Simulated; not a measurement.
# Ni4Os2, PBE: a self-consistent calculation at fixed positions

Program: an electronic-structure code (development build), plane waves with its own PAW datasets. The cell is a known structure type with other elements put in, then strained and with its atoms displaced. It was generated, and needn't be a real material.

## Input

Lengths are in Å, energies in eV and positions fractional. Keys for the starting density, mixing and convergence are left out.

```yaml
crystal:
  lattice:
    - [-0.017339, 3.379462, 3.477389]
    - [3.331481, 0.007774, 3.452275]
    - [3.369353, 3.392221, -0.030098]
  atoms:
    - { symbol: Ni, position: [0.583681, 0.611094, 0.67532] }
    - { symbol: Ni, position: [0.14033, 0.547986, 0.671271] }
    - { symbol: Ni, position: [0.634337, 0.603405, 0.112902] }
    - { symbol: Ni, position: [0.610353, 0.09326, 0.6702] }
    - { symbol: Os, position: [0.99654, 0.060602, 0.984638] }
    - { symbol: Os, position: [0.209898, 0.306274, 0.261793] }
kpoints:
  mp_grid: { grid: [5, 5, 5], shift: [0.0, 0.0, 0.5] }
magnetization:
  spin_polarized: false
scf:
  occupations: { method: fermi_dirac }
  lower_state_search: "off"
hamiltonian:
  pseudopotentials: { kind: paw }
  xc: pbe
basis:
  ecutwfc: 420
```

## Result

- Free energy: -46125.0493 eV per cell, -7687.5082 eV per atom (its zero depends on the PAW datasets)
- Energy extrapolated to zero smearing: -46124.8741 eV per cell
- Valence electrons: 104
- k-points at the start of the run: 63
- Spin: not polarised

Electrons near each atom are the smooth valence density's integral over a sphere (radii in Å: Ni 1.38, Os 1.40). The spheres may overlap, only waves up to 11 Å⁻¹ are summed, and the values aren't ionic charges.

| Atom | Electrons |
|---|---|
| Ni 1 | 18.04 |
| Ni 2 | 18.26 |
| Ni 3 | 18.08 |
| Ni 4 | 18.00 |
| Os 5 | 14.65 |
| Os 6 | 14.56 |

Long-wave Fourier components of the smooth valence density, as its integral over the cell times exp(-iG·r), in electrons:

| h k l | d, Å | Re | Im |
|---|---|---|---|
| 0 0 1 | 3.964 | 0.63 | 20.1 |
| 1 0 0 | 3.943 | -11.0 | 6.20 |
| 1 1 1 | 3.918 | -5.94 | -15.5 |
| 0 1 0 | 3.905 | -18.9 | 0.21 |
| 1 1 0 | 3.479 | -4.24 | -3.38 |
| 1 0 1 | 3.382 | 1.70 | -1.39 |
| 0 1 1 | 3.359 | -1.80 | 1.63 |
| 1 0 -1 | 2.436 | 11.1 | 12.1 |
| 0 1 -1 | 2.427 | 9.75 | 1.72 |
| 2 1 1 | 2.424 | 14.0 | -2.25 |
| 1 2 1 | 2.397 | 9.15 | -1.44 |
| 1 1 2 | 2.390 | 13.4 | -7.72 |
| 1 -1 0 | 2.376 | 13.3 | 14.0 |
| 1 1 -1 | 2.097 | 23.1 | -17.7 |

This state isn't known to be the ground state.
